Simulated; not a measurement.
# Ag2Se4Ru2, LDA with spin-orbit coupling: a self-consistent calculation at fixed positions

Program: an electronic-structure code (development build), plane waves with its own PAW datasets. The cell is a known structure type with other elements put in, then strained and with its atoms displaced. It was generated, and needn't be a real material.

## Input

Lengths are in Å, energies in eV and positions fractional. Keys for the starting density, mixing and convergence are left out.

```yaml
crystal:
  lattice:
    - [-0.069295, 5.94314, 0.022463]
    - [5.849793, -0.069295, 0.043879]
    - [2.850324, 2.916483, -5.333778]
  atoms:
    - { symbol: Ag, position: [0.99745, 0.989826, 0.998568] }
    - { symbol: Ag, position: [0.709639, 0.219747, 0.536688] }
    - { symbol: Se, position: [0.406966, 0.440671, 0.732307] }
    - { symbol: Se, position: [0.67599, 0.117317, 0.175414] }
    - { symbol: Se, position: [0.870099, 0.837951, 0.775769] }
    - { symbol: Se, position: [0.133718, 0.613474, 0.292685] }
    - { symbol: Ru, position: [0.546032, 0.499427, 0.99252] }
    - { symbol: Ru, position: [0.243317, 0.665478, 0.53465] }
kpoints:
  mp_grid: { grid: [4, 4, 4], shift: [0.0, 0.0, 0.0] }
magnetization:
  noncollinear: true
  spin_orbit: true
scf:
  occupations: { method: fermi_dirac }
hamiltonian:
  pseudopotentials: { kind: paw_fr }
  xc: lda
basis:
  ecutwfc: 420
```

## Result

- Free energy: -47969.0180 eV per cell, -5996.1272 eV per atom (its zero depends on the PAW datasets)
- Energy extrapolated to zero smearing: -47968.9115 eV per cell
- Valence electrons: 134
- k-points at the start of the run: 36
- Spin: spinor wavefunctions, with every site's spin moment under 0.01 μB

Electrons near each atom are the smooth valence density's integral over a sphere (radii in Å: Ag 1.40, Se 1.40, Ru 1.40). The spheres may overlap, only waves up to 11 Å⁻¹ are summed, and the values aren't ionic charges.

| Atom | Electrons |
|---|---|
| Ag 1 | 18.45 |
| Ag 2 | 18.04 |
| Se 3 | 15.73 |
| Se 4 | 15.38 |
| Se 5 | 15.37 |
| Se 6 | 15.34 |
| Ru 7 | 15.29 |
| Ru 8 | 15.67 |

Long-wave Fourier components of the smooth valence density, as its integral over the cell times exp(-iG·r), in electrons:

| h k l | d, Å | Re | Im |
|---|---|---|---|
| 0 0 1 | 5.366 | 3.99 | 9.15 |
| 1 0 0 | 5.216 | 0.99 | 11.1 |
| 1 0 1 | 5.181 | 2.38 | 5.71 |
| 0 1 0 | 5.168 | -6.52 | 2.89 |
| 0 1 1 | 5.103 | 11.5 | -4.63 |
| 1 -1 0 | 4.218 | 1.24 | 6.97 |
| 1 1 1 | 4.120 | 1.65 | -4.74 |
| 1 -1 1 | 3.325 | 48.6 | 31.7 |
| 1 -1 -1 | 3.308 | 39.9 | -45.2 |
| 1 1 0 | 3.293 | 50.7 | 52.5 |
| 1 1 2 | 3.243 | 43.1 | -40.0 |
| 1 0 -1 | 3.076 | 6.05 | 14.6 |
| 0 1 -1 | 3.072 | 17.3 | 6.20 |
| 1 0 2 | 3.054 | 8.61 | 17.4 |

This state isn't known to be the ground state.
